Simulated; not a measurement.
# YNb6Mo6, r2SCAN: a self-consistent calculation at fixed positions

Program: an electronic-structure code (development build), plane waves with its own PAW datasets. The cell is a known structure type with other elements put in, at an estimated volume. It was generated, and needn't be a real material.

## Input

Lengths are in Å, energies in eV and positions fractional. Keys for the starting density, mixing and convergence are left out.

```yaml
crystal:
  lattice:
    - [2.658691, 4.604985, 0.0]
    - [-2.658691, 4.604985, 0.0]
    - [0.0, 0.0, 8.785823]
  atoms:
    - { symbol: "Y", position: [0.0, 0.0, 0.5] }
    - { symbol: Nb, position: [0.5, 0.5, 0.25074] }
    - { symbol: Nb, position: [0.5, 0.0, 0.25074] }
    - { symbol: Nb, position: [0.0, 0.5, 0.25074] }
    - { symbol: Nb, position: [0.0, 0.5, 0.74926] }
    - { symbol: Nb, position: [0.5, 0.0, 0.74926] }
    - { symbol: Nb, position: [0.5, 0.5, 0.74926] }
    - { symbol: Mo, position: [0.0, 0.0, 0.17046] }
    - { symbol: Mo, position: [0.0, 0.0, 0.82954] }
    - { symbol: Mo, position: [0.6667, 0.6666, 0.0] }
    - { symbol: Mo, position: [0.3334, 0.3333, 0.0] }
    - { symbol: Mo, position: [0.6667, 0.6666, 0.5] }
    - { symbol: Mo, position: [0.3334, 0.3333, 0.5] }
kpoints:
  mp_grid: { grid: [4, 4, 2], shift: [0.0, 0.0, 0.0] }
magnetization:
  spin_polarized: false
scf:
  occupations: { method: fermi_dirac }
  lower_state_search: "off"
hamiltonian:
  pseudopotentials: { kind: paw }
  xc: r2scan
basis:
  ecutwfc: 500
```

## Result

- Free energy: -61039.2788 eV per cell, -4695.3291 eV per atom (its zero depends on the PAW datasets)
- Energy extrapolated to zero smearing: -61039.1034 eV per cell
- Valence electrons: 173
- k-points at the start of the run: 14
- Spin: not polarised

Electrons near each atom are the smooth valence density's integral over a sphere (radii in Å: Y 1.40, Nb 1.40, Mo 1.40). The spheres may overlap, only waves up to 11 Å⁻¹ are summed, and the values aren't ionic charges.

| Atom | Electrons |
|---|---|
| Y 1 | 9.12 |
| Nb 2 | 12.02 |
| Nb 3 | 12.02 |
| Nb 4 | 12.02 |
| Nb 5 | 12.02 |
| Nb 6 | 12.02 |
| Nb 7 | 12.02 |
| Mo 8 | 12.76 |
| Mo 9 | 12.76 |
| Mo 10 | 12.83 |
| Mo 11 | 12.83 |
| Mo 12 | 13.04 |
| Mo 13 | 13.04 |

Long-wave Fourier components of the smooth valence density, as its integral over the cell times exp(-iG·r), in electrons:

| h k l | d, Å | Re | Im |
|---|---|---|---|
| 0 0 1 | 8.786 | 2.15 | 0.00 |
| 0 1 0 | 4.605 | -11.7 | -0.01 |
| 1 0 0 | 4.605 | -11.7 | 0.01 |
| 1 1 0 | 4.605 | -11.6 | 0.00 |
| 0 0 2 | 4.393 | -18.6 | 0.00 |
| 0 1 1 | 4.079 | 2.55 | 0.00 |
| 0 1 -1 | 4.079 | 2.55 | 0.00 |
| 1 0 1 | 4.079 | 2.55 | 0.00 |
| 1 0 -1 | 4.079 | 2.55 | 0.00 |
| 1 1 1 | 4.079 | 2.55 | 0.00 |
| 1 1 -1 | 4.079 | 2.55 | 0.00 |
| 0 1 2 | 3.179 | -5.08 | -0.01 |
| 0 1 -2 | 3.179 | -5.08 | -0.01 |
| 1 0 2 | 3.179 | -5.08 | 0.01 |

This state isn't known to be the ground state.
